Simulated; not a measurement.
# Sr2I2H2, a composed functional: a self-consistent calculation at fixed positions

Program: an electronic-structure code (development build), plane waves with its own PAW datasets. The cell is a crystal's, with a point defect. It was generated, and needn't be a real material.

## Input

Lengths are in Å, energies in eV and positions fractional. Keys for the starting density, mixing and convergence are left out.

```yaml
crystal:
  lattice:
    - [4.343659, 0.003233, -0.006696]
    - [0.003233, 4.334859, -0.012091]
    - [-0.012945, -0.023375, 8.404285]
  atoms:
    - { symbol: Sr, position: [0.010269, 0.476911, 0.207487] }
    - { symbol: Sr, position: [0.496553, 0.002397, 0.796033] }
    - { symbol: I, position: [0.99264, 0.99937, 0.988905] }
    - { symbol: H, position: [0.515877, 0.500208, 0.003054] }
    - { symbol: I, position: [0.989585, 0.483934, 0.692018] }
    - { symbol: H, position: [0.503674, 0.995297, 0.303379] }
kpoints:
  mp_grid: { grid: [3, 3, 1], shift: [0, 0, 0] }
magnetization:
  spin_polarized: false
scf:
  occupations: { method: fermi_dirac }
hamiltonian:
  pseudopotentials: { kind: paw }
  xc:
    exchange: hjs_pbesol
    correlation: pbesol
    exx: { coeff: 0.275, omega: 0.204 }
basis:
  ecutwfc: 420
```

## Result

The hybrid ran on the mesh above. Its free energy and density were then corrected to a 4×4×2 mesh, by adding the change that a PBEsol run showed between the two meshes.

- Free energy: -21979.1882 eV per cell, -3663.1980 eV per atom (its zero depends on the PAW datasets)
- Valence electrons: 56
- k-points at the start of the run: 5
- Spin: not polarised

Electrons near each atom are the smooth valence density's integral over a sphere (radii in Å: Sr 1.40, I 1.40, H 0.66). The spheres may overlap, only waves up to 11 Å⁻¹ are summed, and the values aren't ionic charges.

| Atom | Electrons |
|---|---|
| Sr 1 | 8.05 |
| Sr 2 | 8.25 |
| I 3 | 15.50 |
| H 4 | 0.59 |
| I 5 | 15.24 |
| H 6 | 0.54 |

Long-wave Fourier components of the smooth valence density, as the integral over the cell of the density times exp(-iG·r), in electrons:

| h k l | d, Å | Re | Im |
|---|---|---|---|
| 0 0 1 | 8.404 | 15.7 | 14.8 |
| 1 0 0 | 4.344 | 24.0 | 1.01 |
| 0 1 0 | 4.335 | 0.26 | -2.28 |
| 0 0 2 | 4.202 | -7.32 | -5.94 |
| 1 0 -1 | 3.864 | 8.10 | -1.59 |
| 0 1 -1 | 3.861 | 15.0 | 0.30 |
| 1 0 1 | 3.854 | 6.06 | 2.01 |
| 0 1 1 | 3.844 | 15.8 | 0.13 |
| 1 1 0 | 3.071 | -9.27 | -1.69 |
| 1 -1 0 | 3.066 | -9.30 | 1.58 |
| 0 1 -2 | 3.026 | 17.4 | -12.3 |
| 1 0 -2 | 3.025 | 2.00 | 11.2 |
| 1 0 2 | 3.015 | 2.55 | -10.5 |
| 0 1 2 | 3.009 | 15.3 | 15.1 |

This state isn't known to be the ground state.
